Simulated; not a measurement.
# Pb2CoTeO6, r2SCAN: a self-consistent calculation at fixed positions

Program: an electronic-structure code (development build), plane waves with its own PAW datasets. The cell is strained, with displaced atoms. It was generated, and needn't be a real material.

## Input

Lengths are in Å, energies in eV and positions fractional. Keys for the starting density, mixing and convergence are left out.

```yaml
crystal:
  lattice:
    - [-2.933261, 2.880244, 4.056683]
    - [2.876617, -2.885283, 4.020182]
    - [2.914447, 2.866469, -4.060247]
  atoms:
    - { symbol: Pb, position: [0.254732, 0.749029, 0.514354] }
    - { symbol: Pb, position: [0.73146, 0.227515, 0.497882] }
    - { symbol: Co, position: [0.014161, 0.012468, 0.007006] }
    - { symbol: Te, position: [0.495018, 0.505731, 0.011524] }
    - { symbol: O, position: [0.270108, 0.2812, 0.533231] }
    - { symbol: O, position: [0.266413, 0.724453, 0.998241] }
    - { symbol: O, position: [0.74779, 0.73059, 0.471817] }
    - { symbol: O, position: [0.72278, 0.259567, 0.999099] }
    - { symbol: O, position: [0.274114, 0.285548, 0.029313] }
    - { symbol: O, position: [0.733263, 0.761308, 0.997548] }
kpoints:
  mp_grid: { grid: [4, 4, 5], shift: [0.0, 0.5, 0.0] }
magnetization:
  spin_polarized: false
scf:
  occupations: { method: fermi_dirac, width: 0.0207 }
  lower_state_search: "off"
hamiltonian:
  pseudopotentials: { kind: paw }
  xc: r2scan
basis:
  ecutwfc: 500
```

## Result

- Free energy: -39373.5515 eV per cell, -3937.3551 eV per atom (its zero depends on the PAW datasets)
- Energy extrapolated to zero smearing: -39373.5490 eV per cell
- Valence electrons: 97
- k-points at the start of the run: 40
- Spin: not polarised

Electrons near each atom are the smooth valence density's integral over a sphere (radii in Å: Pb 1.40, Co 1.39, Te 1.40, O 0.95). The spheres may overlap, only waves up to 11 Å⁻¹ are summed, and the values aren't ionic charges.

| Atom | Electrons |
|---|---|
| Pb 1 | 11.71 |
| Pb 2 | 11.71 |
| Co 3 | 16.25 |
| Te 4 | 15.51 |
| O 5 | 5.72 |
| O 6 | 5.80 |
| O 7 | 5.77 |
| O 8 | 5.71 |
| O 9 | 5.80 |
| O 10 | 5.66 |

Long-wave Fourier components of the smooth valence density, as its integral over the cell times exp(-iG·r), in electrons:

| h k l | d, Å | Re | Im |
|---|---|---|---|
| 1 0 -1 | 4.737 | -0.16 | -1.81 |
| 0 1 -1 | 4.685 | 0.93 | -1.01 |
| 1 0 0 | 4.679 | -2.63 | -1.67 |
| 0 1 0 | 4.675 | 0.16 | -0.47 |
| 1 -1 0 | 4.092 | 16.9 | 2.43 |
| 0 0 1 | 4.066 | 16.8 | -1.33 |
| 1 1 -1 | 4.038 | 16.9 | -2.99 |
| 1 -1 -1 | 2.895 | 26.9 | 3.85 |
| 2 0 -1 | 2.887 | 26.5 | -0.37 |
| 1 1 -2 | 2.881 | 26.1 | 4.14 |
| 1 -1 1 | 2.873 | 26.5 | -0.96 |
| 0 2 -1 | 2.862 | 26.3 | 1.75 |
| 1 1 0 | 2.850 | 26.4 | 2.53 |
| 2 -1 -1 | 2.477 | 4.06 | -1.99 |

This state isn't known to be the ground state.
